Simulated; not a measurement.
# Rh3Se2Bi2, PBE with spin-orbit coupling: a self-consistent calculation at fixed positions

Program: an electronic-structure code (development build), plane waves with its own PAW datasets. The cell is a known structure type with other elements put in, then strained and with its atoms displaced. It was generated, and needn't be a real material.

## Input

Lengths are in Å, energies in eV and positions fractional. Keys for the starting density, mixing and convergence are left out.

```yaml
crystal:
  lattice:
    - [2.886388, 5.063432, -0.044917]
    - [-2.978408, 5.11656, -0.019278]
    - [0.008936, -3.424754, 5.09724]
  atoms:
    - { symbol: Rh, position: [0.998705, 0.001495, 0.544721], spin: 1, spin_axis: [0.00146, -0.55769, 0.83005] }
    - { symbol: Rh, position: [0.480759, 0.026212, 0.560445], spin: 1, spin_axis: [0.00146, -0.55769, 0.83005] }
    - { symbol: Rh, position: [0.043878, 0.477253, 0.495275], spin: 1, spin_axis: [0.00146, -0.55769, 0.83005] }
    - { symbol: Se, position: [0.26994, 0.254245, 0.885074] }
    - { symbol: Se, position: [0.788, 0.688751, 0.194235] }
    - { symbol: Bi, position: [0.550911, 0.455959, 0.54464] }
    - { symbol: Bi, position: [0.990918, 0.996854, 0.995312] }
kpoints:
  mp_grid: { grid: [4, 4, 4], shift: [0.0, 0.5, 0.0] }
magnetization:
  noncollinear: true
  spin_orbit: true
scf:
  occupations: { method: fermi_dirac }
hamiltonian:
  pseudopotentials: { kind: paw_fr }
  xc: pbe
basis:
  ecutwfc: 420
```

## Result

- Free energy: -55029.6221 eV per cell, -7861.3746 eV per atom (its zero depends on the PAW datasets)
- Energy extrapolated to zero smearing: -55029.5456 eV per cell
- Valence electrons: 113
- k-points at the start of the run: 64
- Spin: spinor wavefunctions, with every site's spin moment under 0.01 μB

Electrons near each atom are the smooth valence density's integral over a sphere (radii in Å: Rh 1.40, Se 1.40, Bi 1.40). The spheres may overlap, only waves up to 11 Å⁻¹ are summed, and the values aren't ionic charges.

| Atom | Electrons |
|---|---|
| Rh 1 | 16.54 |
| Rh 2 | 16.27 |
| Rh 3 | 16.40 |
| Se 4 | 15.26 |
| Se 5 | 15.32 |
| Bi 6 | 12.82 |
| Bi 7 | 12.77 |

Long-wave Fourier components of the smooth valence density, as its integral over the cell times exp(-iG·r), in electrons:

| h k l | d, Å | Re | Im |
|---|---|---|---|
| 0 0 1 | 5.075 | -25.8 | 8.58 |
| 0 1 0 | 4.856 | 9.04 | -8.31 |
| 1 1 -1 | 4.845 | 2.56 | -6.53 |
| 1 0 0 | 4.766 | 15.6 | -1.50 |
| 0 1 -1 | 4.247 | -14.9 | -9.37 |
| 1 0 -1 | 4.230 | -13.2 | 5.13 |
| 1 1 0 | 4.206 | -17.7 | 2.78 |
| 1 1 -2 | 3.067 | 15.0 | 10.1 |
| 0 1 1 | 3.057 | 22.2 | 10.1 |
| 1 0 1 | 3.018 | 20.9 | -8.88 |
| 1 2 -1 | 2.960 | 23.0 | 12.1 |
| 1 -1 0 | 2.932 | 24.1 | -9.78 |
| 2 1 -1 | 2.914 | 23.7 | -10.7 |
| 1 0 -2 | 2.623 | -6.90 | -12.9 |

This state isn't known to be the ground state.
